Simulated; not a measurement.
# La2Si4Al2, r2SCAN0: a self-consistent calculation at fixed positions

Program: an electronic-structure code (development build), plane waves with its own PAW datasets. The cell matches entry 7222181 of the Crystallography Open Database, at 1.041 times its volume per atom.

## Input

Lengths are in Å, energies in eV and positions fractional. Keys for the starting density, mixing and convergence are left out.

```yaml
crystal:
  lattice:
    - [2.12634, 3.682926, 0.0]
    - [-2.12634, 3.682926, 0.0]
    - [0.0, 0.0, 11.591492]
  atoms:
    - { symbol: La, position: [0.0, 0.0, 0.1867] }
    - { symbol: La, position: [0.0, 0.0, 0.8133] }
    - { symbol: Si, position: [0.3333, 0.3334, 0.9935] }
    - { symbol: Si, position: [0.6667, 0.6666, 0.0065] }
    - { symbol: Si, position: [0.3333, 0.3334, 0.3593] }
    - { symbol: Si, position: [0.6667, 0.6666, 0.6407] }
    - { symbol: Al, position: [0.3333, 0.3334, 0.583] }
    - { symbol: Al, position: [0.6667, 0.6666, 0.417] }
kpoints:
  mp_grid: { grid: [3, 3, 1], shift: [0, 0, 0] }
magnetization:
  spin_polarized: false
scf:
  occupations: { method: fermi_dirac, width: 0.0342 }
hamiltonian:
  pseudopotentials: { kind: paw }
  xc: r2scan0
basis:
  ecutwfc: 500
```

## Result

The hybrid ran on the mesh above. Its free energy and density were then corrected to a 5×5×2 mesh, by adding the change that an r2SCAN run showed between the two meshes.

- Free energy: -16169.6819 eV per cell, -2021.2102 eV per atom (its zero depends on the PAW datasets)
- Valence electrons: 44
- k-points at the start of the run: 4
- Spin: not polarised

Electrons near each atom are the smooth valence density's integral over a sphere (radii in Å: La 1.40, Si 1.40, Al 1.40). The spheres may overlap, only waves up to 11 Å⁻¹ are summed, and the values aren't ionic charges.

| Atom | Electrons |
|---|---|
| La 1 | 8.14 |
| La 2 | 8.14 |
| Si 3 | 3.39 |
| Si 4 | 3.39 |
| Si 5 | 3.45 |
| Si 6 | 3.45 |
| Al 7 | 2.06 |
| Al 8 | 2.06 |

Long-wave Fourier components of the smooth valence density, as its integral over the cell times exp(-iG·r), in electrons:

| h k l | d, Å | Re | Im |
|---|---|---|---|
| 0 0 1 | 11.591 | 5.88 | 0.00 |
| 0 0 2 | 5.796 | -4.69 | 0.00 |
| 0 0 3 | 3.864 | -3.51 | 0.00 |
| 0 1 0 | 3.683 | 6.17 | 0.00 |
| 1 0 0 | 3.683 | 6.17 | 0.00 |
| 1 1 0 | 3.683 | 6.17 | 0.00 |
| 0 1 1 | 3.510 | 2.71 | 0.00 |
| 0 1 -1 | 3.510 | 5.42 | 0.00 |
| 1 1 1 | 3.510 | 5.42 | 0.00 |
| 1 1 -1 | 3.510 | 2.71 | 0.00 |
| 1 0 1 | 3.510 | 2.71 | 0.00 |
| 1 0 -1 | 3.510 | 5.42 | 0.00 |
| 0 1 2 | 3.108 | -5.52 | 0.00 |
| 0 1 -2 | 3.108 | -8.47 | 0.00 |

This state isn't known to be the ground state.
